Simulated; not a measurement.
# O3VSm, PBE: a self-consistent calculation at fixed positions

Program: an electronic-structure code (development build), plane waves with its own PAW datasets. The cell is strained, with displaced atoms. It was generated, and needn't be a real material.

## Input

Lengths are in Å, energies in eV and positions fractional. Keys for the starting density, mixing and convergence are left out.

```yaml
crystal:
  lattice:
    - [3.848696, -0.024056, -0.000513]
    - [-0.024056, 3.889718, -0.037468]
    - [-0.000513, -0.037468, 3.852815]
  atoms:
    - { symbol: O, position: [0.488351, 0.494694, 0.978901] }
    - { symbol: O, position: [0.035235, 0.491099, 0.504533] }
    - { symbol: O, position: [0.534406, 0.984248, 0.541643] }
    - { symbol: V, position: [0.517095, 0.461469, 0.524465] }
    - { symbol: Sm, position: [0.989954, 0.989145, 0.970863] }
kpoints:
  mp_grid: { grid: [5, 5, 5], shift: [0.5, 0.0, 0.0] }
magnetization:
  spin_polarized: false
scf:
  occupations: { method: fermi_dirac }
  lower_state_search: "off"
hamiltonian:
  pseudopotentials: { kind: paw }
  xc: pbe
basis:
  ecutwfc: 420
```

## Result

- Free energy: -12860.8383 eV per cell, -2572.1677 eV per atom (its zero depends on the PAW datasets)
- Energy extrapolated to zero smearing: -12860.4650 eV per cell
- Valence electrons: 47
- k-points at the start of the run: 63
- Spin: not polarised

Electrons near each atom are the smooth valence density's integral over a sphere (radii in Å: O 0.95, V 1.40, Sm 1.40). The spheres may overlap, only waves up to 11 Å⁻¹ are summed, and the values aren't ionic charges.

| Atom | Electrons |
|---|---|
| O 1 | 5.76 |
| O 2 | 5.73 |
| O 3 | 5.75 |
| V 4 | 13.75 |
| Sm 5 | 13.67 |

Long-wave Fourier components of the smooth valence density, as the integral over the cell of the density times exp(-iG·r), in electrons:

| h k l | d, Å | Re | Im |
|---|---|---|---|
| 0 1 0 | 3.889 | -3.78 | -1.55 |
| 0 0 1 | 3.852 | -3.97 | 5.58 |
| 1 0 0 | 3.849 | -3.99 | 1.32 |
| 0 1 -1 | 2.764 | 11.2 | 1.37 |
| 1 -1 0 | 2.753 | 11.4 | -0.04 |
| 1 0 -1 | 2.723 | 11.4 | 0.68 |
| 1 0 1 | 2.722 | 10.6 | -1.82 |
| 1 1 0 | 2.719 | 11.3 | 3.72 |
| 0 1 1 | 2.711 | 11.2 | 2.74 |
| 1 -1 1 | 2.254 | 10.3 | 1.87 |
| 1 1 -1 | 2.236 | 10.4 | -2.25 |
| 1 -1 -1 | 2.226 | 10.0 | -1.27 |
| 1 1 1 | 2.207 | 9.32 | 0.86 |
| 0 2 0 | 1.944 | 18.3 | 4.30 |

This state isn't known to be the ground state. Spin polarisation was switched off, and a magnetic state may lie much lower.
